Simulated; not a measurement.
# OsCl2, PBE0: a self-consistent calculation at fixed positions

Program: an electronic-structure code (development build), plane waves with its own PAW datasets. The cell is a known structure type with other elements put in, at an estimated volume. It was generated, and needn't be a real material.

## Input

Lengths are in Å, energies in eV and positions fractional. Keys for the starting density, mixing and convergence are left out.

```yaml
crystal:
  lattice:
    - [0.01446567, -1.88631401, 3.06016223]
    - [1.03181923, -1.57915766, -3.06016223]
    - [5.23042153, 1.57915766, 3.06016223]
  atoms:
    - { symbol: Os, position: [0.0, 0.0, 0.0] }
    - { symbol: Cl, position: [0.75, 0.25, 0.75] }
    - { symbol: Cl, position: [0.25, 0.75, 0.25] }
kpoints:
  mp_grid: { grid: [2, 2, 1], shift: [0, 0, 0] }
magnetization:
  spin_polarized: false
scf:
  occupations: { method: fermi_dirac, width: 0.0102 }
hamiltonian:
  pseudopotentials: { kind: paw }
  xc: pbe0
basis:
  ecutwfc: 420
```

## Result

The hybrid ran on the mesh above. Its free energy and density were then corrected to a 6×6×3 mesh, by adding the change that a PBE run showed between the two meshes.

- Free energy: -13543.3368 eV per cell, -4514.4456 eV per atom (its zero depends on the PAW datasets)
- Valence electrons: 30
- k-points at the start of the run: 3
- Spin: not polarised

Electrons near each atom are the smooth valence density's integral over a sphere (radii in Å: Os 1.40, Cl 1.28). The spheres may overlap, only waves up to 11 Å⁻¹ are summed, and the values aren't ionic charges.

| Atom | Electrons |
|---|---|
| Os 1 | 14.51 |
| Cl 2 | 6.23 |
| Cl 3 | 6.23 |

Long-wave Fourier components of the smooth valence density, as its integral over the cell times exp(-iG·r), in electrons:

| h k l | d, Å | Re | Im |
|---|---|---|---|
| 0 0 1 | 5.907 | 13.6 | 0.00 |
| 0 1 0 | 3.080 | 9.30 | 0.00 |
| 1 0 0 | 3.080 | 9.30 | 0.00 |
| 1 -1 1 | 3.060 | 9.24 | 0.00 |
| 0 0 2 | 2.953 | 2.26 | 0.00 |
| 0 1 -1 | 2.950 | 2.18 | 0.00 |
| 1 0 1 | 2.950 | 2.18 | 0.00 |
| 1 -1 0 | 2.930 | 2.18 | 0.00 |
| 0 1 1 | 2.554 | 12.7 | 0.00 |
| 1 0 -1 | 2.554 | 12.7 | 0.00 |
| 1 -1 2 | 2.545 | 12.6 | 0.00 |
| 1 0 2 | 2.346 | 6.72 | 0.00 |
| 0 1 -2 | 2.346 | 6.72 | 0.00 |
| 1 -1 -1 | 2.334 | 6.67 | 0.00 |

This state isn't known to be the ground state.
